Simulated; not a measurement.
# Fe6Ge6Mg, PBE: a self-consistent calculation at fixed positions

Program: an electronic-structure code (development build), plane waves with its own PAW datasets. The cell is a slab in vacuum. It was generated, and needn't be a real material.

## Input

Lengths are in Å, energies in eV and positions fractional. Keys for the starting density, mixing and convergence are left out.

```yaml
crystal:
  lattice:
    - [7.911715, 0.0, 0.0]
    - [0.00164, -4.986445, 0.0]
    - [0.0, 0.0, 15.718795]
  atoms:
    - { symbol: Fe, position: [0.236323, 0.801521, 0.181347] }
    - { symbol: Fe, position: [0.222142, 0.352995, 0.192487] }
    - { symbol: Fe, position: [0.259658, 0.594009, 0.042079] }
    - { symbol: Fe, position: [0.745862, 0.604725, 0.040042] }
    - { symbol: Fe, position: [0.749115, 0.363453, 0.190355] }
    - { symbol: Fe, position: [0.755399, 0.837702, 0.170374] }
    - { symbol: Ge, position: [0.999035, 0.593497, 0.152364] }
    - { symbol: Ge, position: [0.992429, 0.088945, 0.226825] }
    - { symbol: Mg, position: [0.993407, 0.071179, 0.039691] }
    - { symbol: Ge, position: [0.32282, 0.075506, 0.042166] }
    - { symbol: Ge, position: [0.630817, 0.065229, 0.047798] }
    - { symbol: Ge, position: [0.499416, 0.548165, 0.144514] }
    - { symbol: Ge, position: [0.515662, 0.109619, 0.239908] }
kpoints:
  mp_grid: { grid: [3, 4, 1], shift: [0.5, 0.0, 0.0] }
magnetization:
  spin_polarized: false
scf:
  occupations: { method: fermi_dirac }
  lower_state_search: "off"
hamiltonian:
  pseudopotentials: { kind: paw }
  xc: pbe
basis:
  ecutwfc: 420
```

## Result

- Free energy: -54567.9947 eV per cell, -4197.5381 eV per atom (its zero depends on the PAW datasets)
- Energy extrapolated to zero smearing: -54567.6202 eV per cell
- Valence electrons: 190
- k-points at the start of the run: 7
- Spin: not polarised

Electrons near each atom are the smooth valence density's integral over a sphere (radii in Å: Fe 1.40, Ge 1.40, Mg 1.40). The spheres may overlap, only waves up to 11 Å⁻¹ are summed, and the values aren't ionic charges.

| Atom | Electrons |
|---|---|
| Fe 1 | 16.04 |
| Fe 2 | 16.00 |
| Fe 3 | 15.54 |
| Fe 4 | 15.51 |
| Fe 5 | 16.02 |
| Fe 6 | 16.14 |
| Ge 7 | 13.56 |
| Ge 8 | 13.13 |
| Mg 9 | 8.83 |
| Ge 10 | 12.99 |
| Ge 11 | 12.97 |
| Ge 12 | 13.24 |
| Ge 13 | 12.83 |

Long-wave Fourier components of the smooth valence density, as the integral over the cell of the density times exp(-iG·r), in electrons:

| h k l | d, Å | Re | Im |
|---|---|---|---|
| 0 0 1 | 15.719 | 111 | -125 |
| 1 0 0 | 7.912 | -2.31 | 0.46 |
| 0 0 2 | 7.859 | -17.0 | -108 |
| 1 0 1 | 7.067 | -2.78 | -2.50 |
| 1 0 -1 | 7.067 | -5.41 | 1.85 |
| 1 0 2 | 5.576 | -7.37 | -2.43 |
| 1 0 -2 | 5.576 | -10.2 | -1.04 |
| 0 0 3 | 5.240 | -40.9 | -11.7 |
| 0 1 0 | 4.986 | -1.28 | 2.21 |
| 0 1 1 | 4.753 | -8.15 | 12.2 |
| 0 1 -1 | 4.753 | -2.45 | 8.52 |
| 1 0 3 | 4.369 | -9.54 | 4.34 |
| 1 0 -3 | 4.369 | -10.8 | -9.99 |
| 1 1 0 | 4.219 | -1.96 | 7.61 |

This state isn't known to be the ground state. Spin polarisation was switched off, and a magnetic state may lie much lower.
